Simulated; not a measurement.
# Ba3In2Cl2O5, RPBE: a self-consistent calculation at fixed positions

Program: an electronic-structure code (development build), plane waves with its own PAW datasets. The cell is a slab in vacuum. It was generated, and needn't be a real material.

## Input

Lengths are in Å, energies in eV and positions fractional. Keys for the starting density, mixing and convergence are left out.

```yaml
crystal:
  lattice:
    - [13.166776, 0.0, 0.0]
    - [1.449745, -5.949737, 0.0]
    - [0.0, 0.0, 18.83173459]
  atoms:
    - { symbol: Ba, position: [0.997569, 0.623163, 0.45952367] }
    - { symbol: Ba, position: [0.325299, 0.467663, 0.45555732] }
    - { symbol: Ba, position: [0.676968, 0.764325, 0.4545143] }
    - { symbol: In, position: [0.836857, 0.210106, 0.4621331] }
    - { symbol: In, position: [0.162154, 0.040078, 0.45454575] }
    - { symbol: Cl, position: [0.599243, 0.329178, 0.45136575] }
    - { symbol: Cl, position: [0.417014, 0.906587, 0.45390158] }
    - { symbol: O, position: [0.804142, 0.476896, 0.53623758] }
    - { symbol: O, position: [0.792588, 0.986556, 0.54863425] }
    - { symbol: O, position: [0.184994, 0.263459, 0.53166416] }
    - { symbol: O, position: [0.164091, 0.777492, 0.53717428] }
    - { symbol: O, position: [0.99265, 0.131753, 0.45811579] }
kpoints:
  mp_grid: { grid: [2, 3, 1], shift: [0.5, 0.0, 0.0] }
magnetization:
  spin_polarized: false
scf:
  occupations: { method: fermi_dirac }
  lower_state_search: "off"
hamiltonian:
  pseudopotentials: { kind: paw }
  xc: rpbe
efield:
  axis: 3
  dipole_correction: true
basis:
  ecutwfc: 420
```

## Result

- Free energy: -34104.2875 eV per cell, -2842.0240 eV per atom (its zero depends on the PAW datasets)
- Energy extrapolated to zero smearing: -34104.1393 eV per cell
- Valence electrons: 100
- k-points at the start of the run: 3
- Spin: not polarised

Electrons near each atom are the smooth valence density's integral over a sphere (radii in Å: Ba 1.40, In 1.40, Cl 1.28, O 0.95). The spheres may overlap, only waves up to 11 Å⁻¹ are summed, and the values aren't ionic charges.

| Atom | Electrons |
|---|---|
| Ba 1 | 7.29 |
| Ba 2 | 7.30 |
| Ba 3 | 7.34 |
| In 4 | 11.58 |
| In 5 | 11.51 |
| Cl 6 | 6.20 |
| Cl 7 | 6.20 |
| O 8 | 5.44 |
| O 9 | 5.33 |
| O 10 | 5.43 |
| O 11 | 5.38 |
| O 12 | 5.59 |

Long-wave Fourier components of the smooth valence density, as its integral over the cell times exp(-iG·r), in electrons:

| h k l | d, Å | Re | Im |
|---|---|---|---|
| 0 0 1 | 18.832 | -94.7 | -13.8 |
| 1 0 0 | 12.793 | 17.6 | 1.87 |
| 1 0 1 | 10.582 | -17.9 | -1.03 |
| 1 0 -1 | 10.582 | -16.2 | -2.47 |
| 0 0 2 | 9.416 | 80.1 | 24.5 |
| 1 0 2 | 7.583 | 17.0 | 0.16 |
| 1 0 -2 | 7.583 | 14.0 | 2.63 |
| 2 0 0 | 6.396 | -17.1 | -2.62 |
| 0 0 3 | 6.277 | -59.6 | -30.3 |
| 2 0 1 | 6.056 | 16.1 | -1.46 |
| 2 0 -1 | 6.056 | 16.6 | 6.31 |
| 1 1 0 | 5.961 | 10.6 | -11.3 |
| 0 1 0 | 5.950 | 8.75 | -9.45 |
| 1 1 1 | 5.683 | -13.9 | 8.32 |

This state isn't known to be the ground state.
